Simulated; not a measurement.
# SrBi2O6, r2SCAN: a self-consistent calculation at fixed positions

Program: an electronic-structure code (development build), plane waves with its own PAW datasets. The cell is a slab in vacuum. It was generated, and needn't be a real material.

## Input

Lengths are in Å, energies in eV and positions fractional. Keys for the starting density, mixing and convergence are left out.

```yaml
crystal:
  lattice:
    - [5.375042, 0.0, 0.0]
    - [0.070164, -5.630053, 0.0]
    - [0.0, 0.0, 20.48545828]
  atoms:
    - { symbol: Sr, position: [0.014313, 0.068068, 0.42239723] }
    - { symbol: Bi, position: [0.479058, 0.573233, 0.50521775] }
    - { symbol: Bi, position: [0.52155, 0.078208, 0.58507152] }
    - { symbol: O, position: [0.299247, 0.762107, 0.57227145] }
    - { symbol: O, position: [0.274303, 0.680611, 0.41492848] }
    - { symbol: O, position: [0.272244, 0.252024, 0.51550372] }
    - { symbol: O, position: [0.735283, 0.472002, 0.42392268] }
    - { symbol: O, position: [0.756336, 0.877377, 0.51273634] }
    - { symbol: O, position: [0.744701, 0.392014, 0.57549803] }
kpoints:
  mp_grid: { grid: [4, 3, 1], shift: [0.5, 0.0, 0.0] }
magnetization:
  spin_polarized: false
scf:
  occupations: { method: fermi_dirac, width: 0.0337 }
  lower_state_search: "off"
hamiltonian:
  pseudopotentials: { kind: paw }
  xc: r2scan
efield:
  axis: 3
  dipole_correction: true
basis:
  ecutwfc: 500
```

## Result

- Free energy: -31779.9558 eV per cell, -3531.1062 eV per atom (its zero depends on the PAW datasets)
- Energy extrapolated to zero smearing: -31779.9291 eV per cell
- Valence electrons: 76
- k-points at the start of the run: 6
- Spin: not polarised

Electrons near each atom are the smooth valence density's integral over a sphere (radii in Å: Sr 1.40, Bi 1.40, O 0.95). The spheres may overlap, only waves up to 11 Å⁻¹ are summed, and the values aren't ionic charges.

| Atom | Electrons |
|---|---|
| Sr 1 | 7.92 |
| Bi 2 | 12.91 |
| Bi 3 | 12.78 |
| O 4 | 5.64 |
| O 5 | 5.43 |
| O 6 | 5.63 |
| O 7 | 5.40 |
| O 8 | 5.56 |
| O 9 | 5.50 |

Long-wave Fourier components of the smooth valence density, as its integral over the cell times exp(-iG·r), in electrons:

| h k l | d, Å | Re | Im |
|---|---|---|---|
| 0 0 1 | 20.485 | -69.1 | 4.06 |
| 0 0 2 | 10.243 | 50.8 | -7.16 |
| 0 0 3 | 6.829 | -27.0 | 8.78 |
| 0 1 0 | 5.630 | -1.60 | 1.27 |
| 0 1 1 | 5.429 | 5.15 | 2.56 |
| 0 1 -1 | 5.429 | -0.47 | -5.71 |
| 1 0 0 | 5.375 | -19.6 | -0.22 |
| 1 0 1 | 5.199 | 16.7 | -9.30 |
| 1 0 -1 | 5.199 | 19.6 | 9.84 |
| 0 0 4 | 5.121 | 4.91 | -9.00 |
| 0 1 2 | 4.934 | -8.66 | -4.46 |
| 0 1 -2 | 4.934 | 0.34 | 9.11 |
| 1 0 2 | 4.759 | -12.3 | 15.7 |
| 1 0 -2 | 4.759 | -16.7 | -16.6 |

This state isn't known to be the ground state.
